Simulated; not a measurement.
# PtI, a composed functional: a self-consistent calculation at fixed positions

Program: an electronic-structure code (development build), plane waves with its own PAW datasets. The cell is a known structure type with other elements put in, at an estimated volume. It was generated, and needn't be a real material.

## Input

Lengths are in Å, energies in eV and positions fractional. Keys for the starting density, mixing and convergence are left out.

```yaml
crystal:
  lattice:
    - [3.909237, 0.0, 0.0]
    - [0.0, 3.909237, 0.0]
    - [0.0, 0.0, 3.909237]
  atoms:
    - { symbol: Pt, position: [0.0, 0.0, 0.0] }
    - { symbol: I, position: [0.5, 0.5, 0.5] }
kpoints:
  mp_grid: { grid: [3, 3, 3], shift: [0, 0, 0] }
magnetization:
  spin_polarized: false
scf:
  occupations: { method: fermi_dirac, width: 0.0342 }
hamiltonian:
  pseudopotentials: { kind: paw }
  xc:
    exchange: pbe
    correlation: pbe
    exx: { coeff: 0.454, omega: 0.232 }
basis:
  ecutwfc: 420
```

## Result

The hybrid ran on the mesh above. Its free energy and density were then corrected to a 5×5×5 mesh, by adding the change that a PBE run showed between the two meshes.

- Free energy: -20045.4856 eV per cell, -10022.7428 eV per atom (its zero depends on the PAW datasets)
- Valence electrons: 35
- k-points at the start of the run: 4
- Spin: not polarised

Electrons near each atom are the smooth valence density's integral over a sphere (radii in Å: Pt 1.40, I 1.40). The spheres may overlap, only waves up to 11 Å⁻¹ are summed, and the values aren't ionic charges.

| Atom | Electrons |
|---|---|
| Pt 1 | 16.55 |
| I 2 | 14.86 |

Long-wave Fourier components of the smooth valence density, as its integral over the cell times exp(-iG·r), in electrons:

| h k l | d, Å | Re | Im |
|---|---|---|---|
| 0 0 1 | 3.909 | 1.10 | 0.00 |
| 0 1 0 | 3.909 | 1.10 | 0.00 |
| 1 0 0 | 3.909 | 1.10 | 0.00 |
| 0 1 1 | 2.764 | 19.4 | 0.00 |
| 0 1 -1 | 2.764 | 19.4 | 0.00 |
| 1 0 1 | 2.764 | 19.4 | 0.00 |
| 1 0 -1 | 2.764 | 19.4 | 0.00 |
| 1 1 0 | 2.764 | 19.4 | 0.00 |
| 1 -1 0 | 2.764 | 19.4 | 0.00 |
| 1 1 1 | 2.257 | 0.39 | 0.00 |
| 1 1 -1 | 2.257 | 0.39 | 0.00 |
| 1 -1 1 | 2.257 | 0.39 | 0.00 |
| 1 -1 -1 | 2.257 | 0.39 | 0.00 |
| 0 0 2 | 1.955 | 12.5 | 0.00 |

This state isn't known to be the ground state.
